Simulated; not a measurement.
# O8Re2Ge2, a composed functional: a self-consistent calculation at fixed positions

Program: an electronic-structure code (development build), plane waves with its own PAW datasets. The cell is a known structure type with other elements put in, at an estimated volume. It was generated, and needn't be a real material.

## Input

Lengths are in Å, energies in eV and positions fractional. Keys for the starting density, mixing and convergence are left out.

```yaml
crystal:
  lattice:
    - [3.58011757, 0.0, 0.0]
    - [1.79005828, -6.95413736, 0.0]
    - [0.0, 0.0, -5.16081489]
  atoms:
    - { symbol: O, position: [0.188, 0.624, 0.515] }
    - { symbol: O, position: [0.812, 0.376, 0.015] }
    - { symbol: O, position: [0.812, 0.376, 0.485] }
    - { symbol: O, position: [0.188, 0.624, 0.985] }
    - { symbol: Re, position: [0.0839, 0.8322, 0.75] }
    - { symbol: Re, position: [0.9161, 0.1678, 0.25] }
    - { symbol: Ge, position: [0.312, 0.376, 0.75] }
    - { symbol: Ge, position: [0.688, 0.624, 0.25] }
    - { symbol: O, position: [0.591, 0.818, 0.75] }
    - { symbol: O, position: [0.409, 0.182, 0.25] }
    - { symbol: O, position: [0.0, 0.0, 0.0] }
    - { symbol: O, position: [0.0, 0.0, 0.5] }
kpoints:
  mp_grid: { grid: [5, 3, 4], shift: [0.0, 0.5, 0.5] }
magnetization:
  spin_polarized: false
scf:
  occupations: { method: fermi_dirac }
  lower_state_search: "off"
hamiltonian:
  pseudopotentials: { kind: paw }
  xc: { exchange: rpw86, correlation: lda }
basis:
  ecutwfc: 420
```

## Result

- Free energy: -35424.2250 eV per cell, -2952.0188 eV per atom (its zero depends on the PAW datasets)
- Energy extrapolated to zero smearing: -35424.1814 eV per cell
- Valence electrons: 106
- k-points at the start of the run: 16
- Spin: not polarised

Electrons near each atom are the smooth valence density's integral over a sphere (radii in Å: O 0.95, Re 1.40, Ge 1.40). The spheres may overlap, only waves up to 11 Å⁻¹ are summed, and the values aren't ionic charges.

| Atom | Electrons |
|---|---|
| O 1 | 5.86 |
| O 2 | 5.86 |
| O 3 | 5.86 |
| O 4 | 5.86 |
| Re 5 | 16.10 |
| Re 6 | 16.10 |
| Ge 7 | 12.80 |
| Ge 8 | 12.80 |
| O 9 | 6.04 |
| O 10 | 6.04 |
| O 11 | 6.13 |
| O 12 | 6.13 |

Long-wave Fourier components of the smooth valence density, as its integral over the cell times exp(-iG·r), in electrons:

| h k l | d, Å | Re | Im |
|---|---|---|---|
| 0 1 0 | 6.954 | -5.49 | 0.00 |
| 0 1 1 | 4.144 | -13.2 | 0.00 |
| 0 1 -1 | 4.144 | 13.2 | 0.00 |
| 0 2 0 | 3.477 | -5.83 | 0.00 |
| 1 1 0 | 3.467 | 16.8 | 0.00 |
| 1 0 0 | 3.467 | 16.8 | 0.00 |
| 0 2 1 | 2.884 | -37.0 | 0.00 |
| 0 2 -1 | 2.884 | 37.0 | 0.00 |
| 1 0 1 | 2.878 | 21.9 | 0.00 |
| 1 0 -1 | 2.878 | -21.9 | 0.00 |
| 1 1 1 | 2.878 | -21.9 | 0.00 |
| 1 1 -1 | 2.878 | 21.9 | 0.00 |
| 1 2 0 | 2.834 | 10.8 | 0.00 |
| 1 -1 0 | 2.834 | 10.8 | 0.00 |

This state isn't known to be the ground state.
